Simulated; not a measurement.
# P2Ir2Ba, r2SCAN: a self-consistent calculation at fixed positions

Program: an electronic-structure code (development build), plane waves with its own PAW datasets. The cell is strained, with displaced atoms. It was generated, and needn't be a real material.

## Input

Lengths are in Å, energies in eV and positions fractional. Keys for the starting density, mixing and convergence are left out.

```yaml
crystal:
  lattice:
    - [0.060477, 3.944172, -0.135719]
    - [4.071234, 0.060477, -0.036727]
    - [2.124362, 2.218525, -6.144807]
  atoms:
    - { symbol: P, position: [0.405278, 0.327578, 0.282443] }
    - { symbol: P, position: [0.64398, 0.653669, 0.730146] }
    - { symbol: Ir, position: [0.751651, 0.238172, 0.500115] }
    - { symbol: Ir, position: [0.261209, 0.711677, 0.512305] }
    - { symbol: Ba, position: [0.032609, 0.006665, 0.98125] }
kpoints:
  mp_grid: { grid: [5, 5, 3], shift: [0.0, 0.0, 0.5] }
magnetization:
  spin_polarized: false
scf:
  occupations: { method: fermi_dirac }
  lower_state_search: "off"
hamiltonian:
  pseudopotentials: { kind: paw }
  xc: r2scan
basis:
  ecutwfc: 500
```

## Result

- Free energy: -31384.4794 eV per cell, -6276.8959 eV per atom (its zero depends on the PAW datasets)
- Energy extrapolated to zero smearing: -31384.4372 eV per cell
- Valence electrons: 54
- k-points at the start of the run: 38
- Spin: not polarised

Electrons near each atom are the smooth valence density's integral over a sphere (radii in Å: P 1.39, Ir 1.40, Ba 1.40). The spheres may overlap, only waves up to 11 Å⁻¹ are summed, and the values aren't ionic charges.

| Atom | Electrons |
|---|---|
| P 1 | 4.95 |
| P 2 | 5.02 |
| Ir 3 | 16.25 |
| Ir 4 | 16.22 |
| Ba 5 | 7.44 |

Long-wave Fourier components of the smooth valence density, as the integral over the cell of the density times exp(-iG·r), in electrons:

| h k l | d, Å | Re | Im |
|---|---|---|---|
| 0 0 1 | 6.047 | -23.4 | 2.08 |
| 0 1 1 | 3.877 | 1.96 | 0.41 |
| 0 1 0 | 3.837 | 0.17 | -0.70 |
| 1 0 1 | 3.821 | 3.69 | -0.01 |
| 1 0 0 | 3.668 | 0.19 | -0.36 |
| 0 0 2 | 3.023 | 19.7 | -0.50 |
| 1 0 2 | 2.920 | 4.06 | -0.34 |
| 0 1 2 | 2.889 | 5.35 | 0.54 |
| 1 1 1 | 2.871 | -12.8 | -2.37 |
| 0 1 -1 | 2.840 | 8.03 | 0.25 |
| 1 -1 0 | 2.789 | -12.3 | 2.53 |
| 1 0 -1 | 2.723 | 4.51 | -1.10 |
| 1 1 2 | 2.659 | 19.9 | 0.74 |
| 1 -1 1 | 2.569 | 17.6 | -3.76 |

This state isn't known to be the ground state.
